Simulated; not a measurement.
# AlO2, LC-ωPBE: a self-consistent calculation at fixed positions

Program: an electronic-structure code (development build), plane waves with its own PAW datasets. The system is an isolated atom, molecule or cluster in a periodic box.

## Input

Lengths are in Å, energies in eV and positions fractional. Keys for the starting density, mixing and convergence are left out.

```yaml
crystal:
  lattice:
    - [12.63137, 0.0, 0.0]
    - [0.0, 12.952595, 0.0]
    - [0.0, 0.0, 13.82804]
  atoms:
    - { symbol: Al, position: [0.461923177, 0.517933943, 0.521415179] }
    - { symbol: O, position: [0.538076823, 0.450467461, 0.578051384] }
    - { symbol: O, position: [0.514387051, 0.549532539, 0.421948616] }
kpoints:
  mp_grid: { grid: [1, 1, 1], shift: [0, 0, 0] }
magnetization:
  spin_polarized: false
scf:
  occupations: { method: gaussian, width: 0.0674 }
hamiltonian:
  pseudopotentials: { kind: paw }
  xc: lc_wpbe
basis:
  ecutwfc: 420
```

## Result

- Free energy: -1666.2095 eV per cell, -555.4032 eV per atom (its zero depends on the PAW datasets)
- Valence electrons: 15
- k-points at the start of the run: 1
- Spin: not polarised

Electrons near each atom are the smooth valence density's integral over a sphere (radii in Å: Al 1.40, O 0.95). The spheres may overlap, only waves up to 11 Å⁻¹ are summed, and the values aren't ionic charges.

| Atom | Electrons |
|---|---|
| Al 1 | 4.57 |
| O 2 | 5.62 |
| O 3 | 5.56 |

Long-wave Fourier components of the smooth valence density, as its integral over the cell times exp(-iG·r), in electrons:

| h k l | d, Å | Re | Im |
|---|---|---|---|
| 0 0 1 | 13.828 | -13.1 | 0.22 |
| 0 1 0 | 12.953 | -14.0 | 0.15 |
| 1 0 0 | 12.631 | -14.3 | 1.79 |
| 0 1 1 | 9.453 | 14.0 | -0.35 |
| 0 1 -1 | 9.453 | 10.3 | 0.06 |
| 1 0 1 | 9.326 | 12.1 | -1.67 |
| 1 0 -1 | 9.326 | 12.9 | -1.40 |
| 1 1 0 | 9.043 | 13.6 | -1.85 |
| 1 -1 0 | 9.043 | 13.1 | -1.48 |
| 1 1 1 | 7.568 | -13.3 | 2.01 |
| 1 1 -1 | 7.568 | -10.5 | 1.20 |
| 1 -1 1 | 7.568 | -9.23 | 1.11 |
| 1 -1 -1 | 7.568 | -13.5 | 1.41 |
| 0 0 2 | 6.914 | 8.11 | -0.34 |

This state isn't known to be the ground state.
